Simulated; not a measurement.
# Si2SrRu2, PBE: a self-consistent calculation at fixed positions

Program: an electronic-structure code (development build), plane waves with its own PAW datasets. The cell is a known structure type with other elements put in, then strained and with its atoms displaced. It was generated, and needn't be a real material.

## Input

Lengths are in Å, energies in eV and positions fractional. Keys for the starting density, mixing and convergence are left out.

```yaml
crystal:
  lattice:
    - [-0.046856, 4.269011, -0.034135]
    - [4.316517, -0.046856, 0.045111]
    - [2.083146, 2.150187, -4.862873]
  atoms:
    - { symbol: Si, position: [0.367779, 0.394612, 0.217536] }
    - { symbol: Si, position: [0.649174, 0.589318, 0.729834] }
    - { symbol: Sr, position: [0.986221, 0.013844, 0.032668] }
    - { symbol: Ru, position: [0.778989, 0.261337, 0.507262] }
    - { symbol: Ru, position: [0.199237, 0.751029, 0.521736] }
kpoints:
  mp_grid: { grid: [5, 5, 4], shift: [0.0, 0.0, 0.0] }
magnetization:
  spin_polarized: false
scf:
  occupations: { method: fermi_dirac }
  lower_state_search: "off"
hamiltonian:
  pseudopotentials: { kind: paw }
  xc: pbe
basis:
  ecutwfc: 420
```

## Result

- Free energy: -16574.6561 eV per cell, -3314.9312 eV per atom (its zero depends on the PAW datasets)
- Energy extrapolated to zero smearing: -16574.6113 eV per cell
- Valence electrons: 50
- k-points at the start of the run: 51
- Spin: not polarised

Electrons near each atom are the smooth valence density's integral over a sphere (radii in Å: Si 1.40, Sr 1.40, Ru 1.40). The spheres may overlap, only waves up to 11 Å⁻¹ are summed, and the values aren't ionic charges.

| Atom | Electrons |
|---|---|
| Si 1 | 3.60 |
| Si 2 | 4.27 |
| Sr 3 | 8.17 |
| Ru 4 | 15.37 |
| Ru 5 | 15.32 |

Long-wave Fourier components of the smooth valence density, as its integral over the cell times exp(-iG·r), in electrons:

| h k l | d, Å | Re | Im |
|---|---|---|---|
| 0 0 1 | 4.867 | -18.9 | 0.97 |
| 0 1 0 | 3.976 | 2.13 | -0.67 |
| 1 0 1 | 3.931 | -1.84 | -0.97 |
| 0 1 1 | 3.915 | 3.29 | -2.23 |
| 1 0 0 | 3.886 | 9.53 | 1.07 |
| 1 -1 0 | 3.068 | -12.3 | -1.55 |
| 1 1 1 | 3.002 | -12.1 | 0.60 |
| 1 -1 1 | 2.626 | 20.9 | 0.24 |
| 0 1 -1 | 2.620 | 5.93 | 0.48 |
| 1 0 2 | 2.603 | 7.04 | -1.33 |
| 0 1 2 | 2.568 | 5.11 | -1.62 |
| 1 -1 -1 | 2.565 | 18.7 | 4.60 |
| 1 0 -1 | 2.564 | -0.25 | 0.11 |
| 1 1 0 | 2.559 | 19.4 | 0.42 |

This state isn't known to be the ground state.
